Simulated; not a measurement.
# Li2ReAu, PBE0: a self-consistent calculation at fixed positions

Program: an electronic-structure code (development build), plane waves with its own PAW datasets. The cell is a known structure type with other elements put in, then strained and with its atoms displaced. It was generated, and needn't be a real material.

## Input

Lengths are in Å, energies in eV and positions fractional. Keys for the starting density, mixing and convergence are left out.

```yaml
crystal:
  lattice:
    - [0.037529, 3.13515, 3.123937]
    - [3.102455, 0.033266, 3.1282]
    - [3.073847, 3.110804, 0.061874]
  atoms:
    - { symbol: Li, position: [0.254655, 0.247834, 0.269128] }
    - { symbol: Li, position: [0.531898, 0.456534, 0.521733] }
    - { symbol: Re, position: [0.001404, 0.019856, 0.984252] }
    - { symbol: Au, position: [0.692015, 0.807482, 0.79129] }
kpoints:
  mp_grid: { grid: [3, 3, 3], shift: [0, 0, 0] }
magnetization:
  spin_polarized: false
scf:
  occupations: { method: gaussian, width: 0.0768 }
hamiltonian:
  pseudopotentials: { kind: paw }
  xc: pbe0
basis:
  ecutwfc: 420
```

## Result

The hybrid ran on the mesh above. Its free energy and density were then corrected to a 5×5×5 mesh, by adding the change that a PBE run showed between the two meshes.

- Free energy: -24422.3515 eV per cell, -6105.5879 eV per atom (its zero depends on the PAW datasets)
- Valence electrons: 40
- k-points at the start of the run: 14
- Spin: not polarised

Electrons near each atom are the smooth valence density's integral over a sphere (radii in Å: Li 1.40, Re 1.40, Au 1.40). The spheres may overlap, only waves up to 11 Å⁻¹ are summed, and the values aren't ionic charges.

| Atom | Electrons |
|---|---|
| Li 1 | 3.10 |
| Li 2 | 3.17 |
| Re 3 | 13.49 |
| Au 4 | 18.13 |

Long-wave Fourier components of the smooth valence density, as its integral over the cell times exp(-iG·r), in electrons:

| h k l | d, Å | Re | Im |
|---|---|---|---|
| 1 1 1 | 3.619 | 4.48 | -11.1 |
| 0 1 0 | 3.568 | 12.3 | 8.63 |
| 1 0 0 | 3.561 | 2.75 | 10.7 |
| 0 0 1 | 3.524 | 10.5 | 12.0 |
| 1 0 1 | 3.106 | -3.58 | -0.83 |
| 1 1 0 | 3.094 | -3.60 | -1.02 |
| 0 1 1 | 3.069 | -1.34 | 7.21 |
| 2 1 1 | 2.213 | 16.8 | -0.04 |
| 1 2 1 | 2.203 | 14.9 | -5.40 |
| 1 1 2 | 2.186 | 15.2 | -4.32 |
| 1 -1 0 | 2.180 | 14.1 | 5.15 |
| 0 1 -1 | 2.172 | 16.1 | -1.17 |
| 1 0 -1 | 2.156 | 14.5 | 4.08 |
| 2 2 1 | 1.886 | 3.93 | 3.94 |

This state isn't known to be the ground state.
